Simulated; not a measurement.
# Sn2Lu2Se2, PBE: a self-consistent calculation at fixed positions

Program: an electronic-structure code (development build), plane waves with its own PAW datasets. The cell is a known structure type with other elements put in, at an estimated volume. It was generated, and needn't be a real material.

## Input

Lengths are in Å, energies in eV and positions fractional. Keys for the starting density, mixing and convergence are left out.

```yaml
crystal:
  lattice:
    - [4.768065, 0.0, 0.0]
    - [-2.384032, 4.129268, 0.0]
    - [0.0, 0.0, 7.439621]
  atoms:
    - { symbol: Sn, position: [0.3333, 0.6667, 0.279] }
    - { symbol: Sn, position: [0.6666, 0.3333, 0.779] }
    - { symbol: Lu, position: [0.0, 0.0, 0.0] }
    - { symbol: Lu, position: [0.0, 0.0, 0.5] }
    - { symbol: Se, position: [0.3333, 0.6667, 0.685] }
    - { symbol: Se, position: [0.6666, 0.3333, 0.185] }
kpoints:
  mp_grid: { grid: [4, 4, 3], shift: [0.0, 0.0, 0.0] }
magnetization:
  spin_polarized: false
scf:
  occupations: { method: fermi_dirac, width: 0.0746 }
  lower_state_search: "off"
hamiltonian:
  pseudopotentials: { kind: paw }
  xc: pbe
basis:
  ecutwfc: 420
```

## Result

- Free energy: -52452.8472 eV per cell, -8742.1412 eV per atom (its zero depends on the PAW datasets)
- Energy extrapolated to zero smearing: -52452.8108 eV per cell
- Valence electrons: 110
- k-points at the start of the run: 17
- Spin: not polarised

Electrons near each atom are the smooth valence density's integral over a sphere (radii in Å: Sn 1.40, Lu 1.40, Se 1.40). The spheres may overlap, only waves up to 11 Å⁻¹ are summed, and the values aren't ionic charges.

| Atom | Electrons |
|---|---|
| Sn 1 | 12.32 |
| Sn 2 | 12.32 |
| Lu 3 | 22.81 |
| Lu 4 | 22.81 |
| Se 5 | 15.04 |
| Se 6 | 15.04 |

Long-wave Fourier components of the smooth valence density, as its integral over the cell times exp(-iG·r), in electrons:

| h k l | d, Å | Re | Im |
|---|---|---|---|
| 0 1 0 | 4.129 | 16.9 | 0.00 |
| 1 -1 0 | 4.129 | 16.8 | -0.01 |
| 1 0 0 | 4.129 | 16.8 | -0.01 |
| 0 0 2 | 3.720 | 3.44 | -11.0 |
| 0 1 1 | 3.610 | -3.20 | -11.2 |
| 0 1 -1 | 3.610 | 3.20 | -11.2 |
| 1 0 1 | 3.610 | 3.19 | 11.2 |
| 1 0 -1 | 3.610 | -3.20 | 11.2 |
| 1 -1 1 | 3.610 | -3.19 | -11.2 |
| 1 -1 -1 | 3.610 | 3.20 | -11.2 |
| 0 1 2 | 2.764 | 46.6 | 4.77 |
| 0 1 -2 | 2.764 | 46.6 | -4.77 |
| 1 -1 2 | 2.764 | 46.6 | 4.78 |
| 1 -1 -2 | 2.764 | 46.6 | -4.77 |

This state isn't known to be the ground state.
